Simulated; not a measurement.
# Sr2Tl2, PBE with spin-orbit coupling: a self-consistent calculation at fixed positions

Program: an electronic-structure code (development build), plane waves with its own PAW datasets. The cell is strained, with displaced atoms. It was generated, and needn't be a real material.

## Input

Lengths are in Å, energies in eV and positions fractional. Keys for the starting density, mixing and convergence are left out.

```yaml
crystal:
  lattice:
    - [7.975348, -0.017749, 0.061417]
    - [-0.008874, 4.001717, 0.008589]
    - [0.030709, 0.008589, 4.004342]
  atoms:
    - { symbol: Sr, position: [0.896828, 0.999326, 0.98617] }
    - { symbol: Sr, position: [0.516398, 0.959021, 0.027501] }
    - { symbol: Tl, position: [0.245613, 0.508885, 0.620148] }
    - { symbol: Tl, position: [0.758911, 0.402546, 0.502959] }
kpoints:
  mp_grid: { grid: [3, 5, 5], shift: [0.0, 0.0, 0.5] }
magnetization:
  noncollinear: true
  spin_orbit: true
scf:
  occupations: { method: fermi_dirac, width: 0.0302 }
hamiltonian:
  pseudopotentials: { kind: paw_fr }
  xc: pbe
basis:
  ecutwfc: 420
```

## Result

- Free energy: -30049.5827 eV per cell, -7512.3957 eV per atom (its zero depends on the PAW datasets)
- Energy extrapolated to zero smearing: -30049.5804 eV per cell
- Valence electrons: 46
- k-points at the start of the run: 38
- Spin: spinor wavefunctions, with every site's spin moment under 0.01 μB

Electrons near each atom are the smooth valence density's integral over a sphere (radii in Å: Sr 1.40, Tl 1.40). The spheres may overlap, only waves up to 11 Å⁻¹ are summed, and the values aren't ionic charges.

| Atom | Electrons |
|---|---|
| Sr 1 | 8.22 |
| Sr 2 | 8.09 |
| Tl 3 | 11.27 |
| Tl 4 | 11.56 |

Long-wave Fourier components of the smooth valence density, as its integral over the cell times exp(-iG·r), in electrons:

| h k l | d, Å | Re | Im |
|---|---|---|---|
| 1 0 0 | 7.975 | -0.71 | 6.16 |
| 0 0 1 | 4.004 | -3.37 | 5.78 |
| 0 1 0 | 4.002 | -4.25 | -3.09 |
| 2 0 0 | 3.987 | -10.3 | 5.14 |
| 1 0 1 | 3.600 | 3.64 | 3.18 |
| 1 -1 0 | 3.583 | -6.56 | 7.01 |
| 1 1 0 | 3.570 | 3.52 | 3.72 |
| 1 0 -1 | 3.556 | -6.85 | 0.19 |
| 2 0 1 | 2.847 | 16.1 | -2.41 |
| 0 1 1 | 2.837 | 18.3 | -0.31 |
| 2 -1 0 | 2.831 | 16.2 | -1.39 |
| 0 1 -1 | 2.824 | 18.2 | 9.36 |
| 2 1 0 | 2.818 | 17.3 | 7.40 |
| 2 0 -1 | 2.804 | 16.4 | 7.79 |

This state isn't known to be the ground state.
